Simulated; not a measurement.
# Sr2CoMnO6, PBE +U: a self-consistent calculation at fixed positions

Program: an electronic-structure code (development build), plane waves with its own PAW datasets. The cell is a known structure type with other elements put in, at an estimated volume. It was generated, and needn't be a real material.

## Input

Lengths are in Å, energies in eV and positions fractional. Keys for the starting density, mixing and convergence are left out.

```yaml
crystal:
  lattice:
    - [-0.001432, 5.463272, 0.0]
    - [5.461968, 0.0, 0.0]
    - [2.730945, 2.73014, -3.885841]
  atoms:
    - { symbol: Sr, position: [0.25154, 0.7515, 0.4998] }
    - { symbol: Sr, position: [0.74846, 0.2485, 0.5002] }
    - { symbol: Co, position: [0.0, 0.0, 0.0], spin: 3.0 }
    - { symbol: Mn, position: [0.5, 0.5, 0.0], spin: -4.5 }
    - { symbol: O, position: [0.23148, 0.2408, 0.50606] }
    - { symbol: O, position: [0.76852, 0.7592, 0.49394] }
    - { symbol: O, position: [0.2188, 0.25862, 0.01536] }
    - { symbol: O, position: [0.7812, 0.74138, 0.98464] }
    - { symbol: O, position: [0.26686, 0.77728, 0.0164] }
    - { symbol: O, position: [0.73314, 0.22272, 0.9836] }
kpoints:
  mp_grid: { grid: [4, 4, 5], shift: [0.0, 0.0, 0.0] }
magnetization:
  spin_polarized: true
scf:
  occupations: { method: tetrahedron }
hamiltonian:
  pseudopotentials: { kind: paw }
  xc: pbe
  hubbard:
    sites:
      - { species: Co, l: d, u_eff: 6.94 }
      - { species: Mn, l: d, u_eff: 4.81 }
    projectors: all-electron-ortho-atomic
basis:
  ecutwfc: 420
```

## Result

- Free energy: -19515.6476 eV per cell, -1951.5648 eV per atom (its zero depends on the PAW datasets)
- Valence electrons: 88
- k-points at the start of the run: 42
- Spin: collinear
- Total spin moment of the cell: about -4.0 μB

Electrons near each atom are the smooth valence density's integral over a sphere (radii in Å: Sr 1.40, Co 1.39, Mn 1.40, O 0.95). The spheres may overlap, only waves up to 11 Å⁻¹ are summed, and the values aren't ionic charges. The spin moments are the program's own, from other spheres that don't overlap.

| Atom | Electrons | Spin moment, μB |
|---|---|---|
| Sr 1 | 8.07 | -0.01 |
| Sr 2 | 8.07 | -0.01 |
| Co 3 | 17.67 | -2.02 |
| Mn 4 | 15.11 | -3.24 |
| O 5 | 5.65 | 0.29 |
| O 6 | 5.65 | 0.29 |
| O 7 | 5.65 | 0.30 |
| O 8 | 5.65 | 0.30 |
| O 9 | 5.64 | 0.30 |
| O 10 | 5.64 | 0.30 |

Long-wave Fourier components of the smooth valence density, as its integral over the cell times exp(-iG·r), in electrons:

| h k l | d, Å | Re | Im |
|---|---|---|---|
| 1 0 0 | 4.470 | 4.24 | 0.00 |
| 0 1 1 | 4.469 | 3.13 | 0.00 |
| 1 0 1 | 4.469 | 0.26 | 0.00 |
| 0 1 0 | 4.468 | 4.17 | 0.00 |
| 0 0 1 | 3.886 | 23.3 | 0.00 |
| 1 -1 0 | 3.863 | 23.1 | 0.00 |
| 1 1 1 | 3.862 | 22.6 | 0.00 |
| 1 -1 -1 | 2.740 | 20.8 | 0.00 |
| 1 1 0 | 2.740 | 21.1 | 0.00 |
| 1 -1 1 | 2.739 | 21.2 | 0.00 |
| 1 1 2 | 2.739 | 20.3 | 0.00 |
| 2 0 1 | 2.732 | 21.8 | 0.00 |
| 0 2 1 | 2.731 | 22.2 | 0.00 |
| 1 0 -1 | 2.341 | 3.13 | 0.00 |

This state isn't known to be the ground state.
